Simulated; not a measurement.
# Ga4Zr4, PBE: a self-consistent calculation at fixed positions

Program: an electronic-structure code (development build), plane waves with its own PAW datasets. The cell is a crystal's, with a point defect. It was generated, and needn't be a real material.

## Input

Lengths are in Å, energies in eV and positions fractional. Keys for the starting density, mixing and convergence are left out.

```yaml
crystal:
  lattice:
    - [-0.043569, 3.882463, -0.045839]
    - [4.012723, -0.043569, -0.004488]
    - [1.996513, 2.041369, -10.590537]
  atoms:
    - { symbol: Ga, position: [0.352835, 0.333956, 0.326278] }
    - { symbol: Ga, position: [0.092718, 0.584481, 0.81877] }
    - { symbol: Zr, position: [0.432044, 0.921309, 0.166002] }
    - { symbol: Ga, position: [0.65925, 0.659921, 0.668362] }
    - { symbol: Zr, position: [0.194533, 0.192832, 0.607978] }
    - { symbol: Ga, position: [0.968825, 0.452947, 0.101392] }
    - { symbol: Zr, position: [0.562331, 0.056413, 0.896575] }
    - { symbol: Zr, position: [0.781701, 0.780424, 0.397349] }
kpoints:
  mp_grid: { grid: [5, 5, 2], shift: [0.5, 0.0, 0.0] }
magnetization:
  spin_polarized: false
scf:
  occupations: { method: fermi_dirac }
  lower_state_search: "off"
hamiltonian:
  pseudopotentials: { kind: paw }
  xc: pbe
basis:
  ecutwfc: 420
```

## Result

- Free energy: -31869.6912 eV per cell, -3983.7114 eV per atom (its zero depends on the PAW datasets)
- Energy extrapolated to zero smearing: -31869.5673 eV per cell
- Valence electrons: 100
- k-points at the start of the run: 26
- Spin: not polarised

Electrons near each atom are the smooth valence density's integral over a sphere (radii in Å: Ga 1.40, Zr 1.40). The spheres may overlap, only waves up to 11 Å⁻¹ are summed, and the values aren't ionic charges.

| Atom | Electrons |
|---|---|
| Ga 1 | 12.34 |
| Ga 2 | 12.30 |
| Zr 3 | 10.21 |
| Ga 4 | 12.34 |
| Zr 5 | 9.87 |
| Ga 6 | 11.97 |
| Zr 7 | 9.90 |
| Zr 8 | 9.93 |

Long-wave Fourier components of the smooth valence density, as its integral over the cell times exp(-iG·r), in electrons:

| h k l | d, Å | Re | Im |
|---|---|---|---|
| 0 0 1 | 10.563 | 0.26 | 1.10 |
| 0 0 2 | 5.282 | -14.1 | -1.96 |
| 0 1 1 | 3.943 | -8.91 | -4.26 |
| 0 1 0 | 3.940 | -11.4 | 3.38 |
| 1 0 1 | 3.833 | 0.99 | 4.04 |
| 1 0 0 | 3.801 | -2.86 | -3.16 |
| 0 0 3 | 3.521 | 2.77 | -4.87 |
| 0 1 2 | 3.490 | 7.75 | -2.46 |
| 0 1 -1 | 3.482 | 7.57 | 1.96 |
| 1 0 2 | 3.433 | 7.66 | 2.02 |
| 1 0 -1 | 3.366 | 9.65 | -5.47 |
| 0 1 3 | 2.913 | 7.06 | 9.39 |
| 0 1 -2 | 2.906 | 6.53 | -7.17 |
| 1 0 3 | 2.892 | -2.63 | -9.20 |

This state isn't known to be the ground state.
